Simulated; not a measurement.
# As2S2Ho2, a composed functional +U: a self-consistent calculation at fixed positions

Program: an electronic-structure code (development build), plane waves with its own PAW datasets. The cell is a known structure type with other elements put in, then strained and with its atoms displaced. It was generated, and needn't be a real material.

## Input

Lengths are in Å, energies in eV and positions fractional. Keys for the starting density, mixing and convergence are left out.

```yaml
crystal:
  lattice:
    - [4.011695, -0.048046, 0.06743]
    - [-0.048046, 4.132824, 0.046403]
    - [0.122136, 0.08405, 7.247894]
  atoms:
    - { symbol: As, position: [0.760104, 0.314872, 0.989279] }
    - { symbol: As, position: [0.278348, 0.767511, 0.990019] }
    - { symbol: S, position: [0.270061, 0.250929, 0.63578] }
    - { symbol: S, position: [0.774797, 0.782461, 0.336081] }
    - { symbol: Ho, position: [0.214699, 0.277111, 0.230867] }
    - { symbol: Ho, position: [0.735345, 0.750293, 0.758824] }
kpoints:
  mp_grid: { grid: [5, 4, 3], shift: [0.0, 0.0, 0.0] }
magnetization:
  spin_polarized: false
scf:
  occupations: { method: fermi_dirac }
hamiltonian:
  pseudopotentials: { kind: paw }
  xc: { exchange: r2scan, correlation: pbe }
  hubbard:
    projectors: all-electron-ortho-atomic
    sites: [{ species: Ho, l: f, u_eff: 3.77 }]
basis:
  ecutwfc: 500
```

## Result

- Free energy: -34195.0859 eV per cell, -5699.1810 eV per atom (its zero depends on the PAW datasets)
- Energy extrapolated to zero smearing: -34195.0343 eV per cell
- Valence electrons: 84
- k-points at the start of the run: 31
- Spin: not polarised

Electrons near each atom are the smooth valence density's integral over a sphere (radii in Å: As 1.40, S 1.32, Ho 1.40). The spheres may overlap, only waves up to 11 Å⁻¹ are summed, and the values aren't ionic charges.

| Atom | Electrons |
|---|---|
| As 1 | 14.42 |
| As 2 | 14.40 |
| S 3 | 5.28 |
| S 4 | 5.31 |
| Ho 5 | 18.98 |
| Ho 6 | 19.08 |

Eigenvalues of the Hubbard occupation matrices (for one spin):

- Ho 5 4f: 0.03 0.08 1.00 1.00 1.00 1.00 1.00
- Ho 6 4f: 0.04 0.07 1.00 1.00 1.00 1.00 1.00

Long-wave Fourier components of the smooth valence density, as its integral over the cell times exp(-iG·r), in electrons:

| h k l | d, Å | Re | Im |
|---|---|---|---|
| 0 0 1 | 7.243 | 24.8 | 1.37 |
| 0 1 0 | 4.131 | -5.35 | 1.08 |
| 1 0 0 | 4.009 | 0.80 | 0.47 |
| 0 1 1 | 3.625 | -28.2 | 2.13 |
| 0 0 2 | 3.622 | -9.49 | 0.63 |
| 1 0 1 | 3.559 | -24.9 | -5.84 |
| 0 1 -1 | 3.553 | 20.2 | -1.23 |
| 1 0 -1 | 3.458 | 22.7 | 5.19 |
| 1 -1 0 | 2.912 | 11.0 | 3.44 |
| 1 1 0 | 2.843 | -12.4 | -7.96 |
| 0 1 2 | 2.756 | -9.62 | 0.01 |
| 1 0 2 | 2.734 | -11.4 | -1.59 |
| 1 -1 1 | 2.710 | -14.6 | -2.20 |
| 1 -1 -1 | 2.695 | -22.5 | -1.27 |

This state isn't known to be the ground state.
